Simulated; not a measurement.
# EuCuGe3, revPBE: a self-consistent calculation at fixed positions

Program: an electronic-structure code (development build), plane waves with its own PAW datasets. The cell is a known structure type with other elements put in, then strained and with its atoms displaced. It was generated, and needn't be a real material.

## Input

Lengths are in Å, energies in eV and positions fractional. Keys for the starting density, mixing and convergence are left out.

```yaml
crystal:
  lattice:
    - [-0.029285, 4.587057, 0.022958]
    - [4.458788, -0.029285, 0.096999]
    - [2.105409, 2.253006, -4.891636]
  atoms:
    - { symbol: Eu, position: [0.997719, 0.00819, 0.996772] }
    - { symbol: Cu, position: [0.619333, 0.650305, 0.703726] }
    - { symbol: Ge, position: [0.401323, 0.419589, 0.183148] }
    - { symbol: Ge, position: [0.765769, 0.253099, 0.480656] }
    - { symbol: Ge, position: [0.266181, 0.771259, 0.469389] }
kpoints:
  mp_grid: { grid: [4, 4, 4], shift: [0.0, 0.5, 0.5] }
magnetization:
  spin_polarized: false
scf:
  occupations: { method: gaussian, width: 0.0383 }
  lower_state_search: "off"
hamiltonian:
  pseudopotentials: { kind: paw }
  xc: revpbe
basis:
  ecutwfc: 420
```

## Result

- Free energy: -28294.8461 eV per cell, -5658.9692 eV per atom (its zero depends on the PAW datasets)
- Energy extrapolated to zero smearing: -28294.8394 eV per cell
- Valence electrons: 78
- k-points at the start of the run: 32
- Spin: not polarised

Electrons near each atom are the smooth valence density's integral over a sphere (radii in Å: Eu 1.40, Cu 1.40, Ge 1.40). The spheres may overlap, only waves up to 11 Å⁻¹ are summed, and the values aren't ionic charges.

| Atom | Electrons |
|---|---|
| Eu 1 | 14.67 |
| Cu 2 | 18.69 |
| Ge 3 | 13.01 |
| Ge 4 | 12.93 |
| Ge 5 | 12.96 |

Long-wave Fourier components of the smooth valence density, as its integral over the cell times exp(-iG·r), in electrons:

| h k l | d, Å | Re | Im |
|---|---|---|---|
| 0 0 1 | 4.948 | -10.3 | 1.96 |
| 1 0 0 | 4.178 | -9.05 | 4.80 |
| 1 0 1 | 4.144 | -5.61 | -8.62 |
| 0 1 0 | 4.131 | -6.06 | 7.11 |
| 0 1 1 | 3.997 | -7.35 | -6.64 |
| 1 -1 0 | 3.217 | 14.8 | 5.22 |
| 1 1 1 | 3.175 | 14.8 | 2.47 |
| 1 -1 1 | 2.728 | 24.9 | 7.57 |
| 1 1 0 | 2.720 | 28.9 | -9.05 |
| 0 1 -1 | 2.708 | 20.9 | -4.72 |
| 1 0 -1 | 2.692 | 23.0 | -2.10 |
| 1 -1 -1 | 2.668 | 27.6 | -7.89 |
| 1 0 2 | 2.664 | 24.3 | 7.36 |
| 1 1 2 | 2.626 | 23.4 | 6.41 |

A later search on this cell and these settings reached a state 1.8 meV per atom lower, so the state above isn't the ground state.
